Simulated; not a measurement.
# Se2Ti3Cl2Bi6, r2SCAN: a self-consistent calculation at fixed positions

Program: an electronic-structure code (development build), plane waves with its own PAW datasets. The cell is a known structure type with other elements put in, at an estimated volume. It was generated, and needn't be a real material.

## Input

Lengths are in Å, energies in eV and positions fractional. Keys for the starting density, mixing and convergence are left out.

```yaml
crystal:
  lattice:
    - [5.35711532, 3.72784644, 0.0]
    - [5.35711532, -3.72784644, 0.0]
    - [3.14543798, 0.0, -8.53157698]
  atoms:
    - { symbol: Se, position: [0.84244, 0.84244, 0.73715] }
    - { symbol: Se, position: [0.15756, 0.15756, 0.26285] }
    - { symbol: Ti, position: [0.0, 0.0, 0.0] }
    - { symbol: Ti, position: [0.43034, 0.43034, 0.82039] }
    - { symbol: Ti, position: [0.56966, 0.56966, 0.17961] }
    - { symbol: Cl, position: [0.28908, 0.28908, 0.62983] }
    - { symbol: Cl, position: [0.71092, 0.71092, 0.37017] }
    - { symbol: Bi, position: [0.72895, 0.11095, 0.8494] }
    - { symbol: Bi, position: [0.88905, 0.27105, 0.1506] }
    - { symbol: Bi, position: [0.27105, 0.88905, 0.1506] }
    - { symbol: Bi, position: [0.11095, 0.72895, 0.8494] }
    - { symbol: Bi, position: [0.3508, 0.3508, 0.1343] }
    - { symbol: Bi, position: [0.6492, 0.6492, 0.8657] }
kpoints:
  mp_grid: { grid: [3, 3, 2], shift: [0.5, 0.5, 0.0] }
magnetization:
  spin_polarized: false
scf:
  occupations: { method: methfessel_paxton, width: 0.1408 }
  lower_state_search: "off"
hamiltonian:
  pseudopotentials: { kind: paw }
  xc: r2scan
basis:
  ecutwfc: 500
```

## Result

- Free energy: -95063.5997 eV per cell, -7312.5846 eV per atom (its zero depends on the PAW datasets)
- Energy extrapolated to zero smearing: -95063.5931 eV per cell
- Valence electrons: 172
- k-points at the start of the run: 8
- Spin: not polarised

Electrons near each atom are the smooth valence density's integral over a sphere (radii in Å: Se 1.40, Ti 1.40, Cl 1.28, Bi 1.40). The spheres may overlap, only waves up to 11 Å⁻¹ are summed, and the values aren't ionic charges.

| Atom | Electrons |
|---|---|
| Se 1 | 17.12 |
| Se 2 | 17.12 |
| Ti 3 | 11.98 |
| Ti 4 | 11.55 |
| Ti 5 | 11.55 |
| Cl 6 | 6.15 |
| Cl 7 | 6.15 |
| Bi 8 | 13.88 |
| Bi 9 | 13.88 |
| Bi 10 | 13.88 |
| Bi 11 | 13.88 |
| Bi 12 | 13.78 |
| Bi 13 | 13.78 |

Long-wave Fourier components of the smooth valence density, as its integral over the cell times exp(-iG·r), in electrons:

| h k l | d, Å | Re | Im |
|---|---|---|---|
| 0 0 1 | 8.532 | 59.4 | 0.00 |
| 0 1 0 | 5.989 | 5.45 | 0.00 |
| 1 0 0 | 5.989 | 5.45 | 0.00 |
| 0 1 1 | 5.459 | -26.2 | 0.00 |
| 1 0 1 | 5.459 | -26.2 | 0.00 |
| 1 1 1 | 5.186 | -25.0 | 0.00 |
| 1 1 0 | 5.026 | 19.6 | 0.00 |
| 0 1 -1 | 4.486 | 28.9 | 0.00 |
| 1 0 -1 | 4.486 | 28.9 | 0.00 |
| 0 0 2 | 4.266 | -44.0 | 0.00 |
| 1 1 2 | 4.007 | -10.0 | 0.00 |
| 0 1 2 | 3.872 | -19.8 | 0.00 |
| 1 0 2 | 3.872 | -19.8 | 0.00 |
| 1 1 -1 | 3.795 | 79.2 | 0.00 |

This state isn't known to be the ground state.
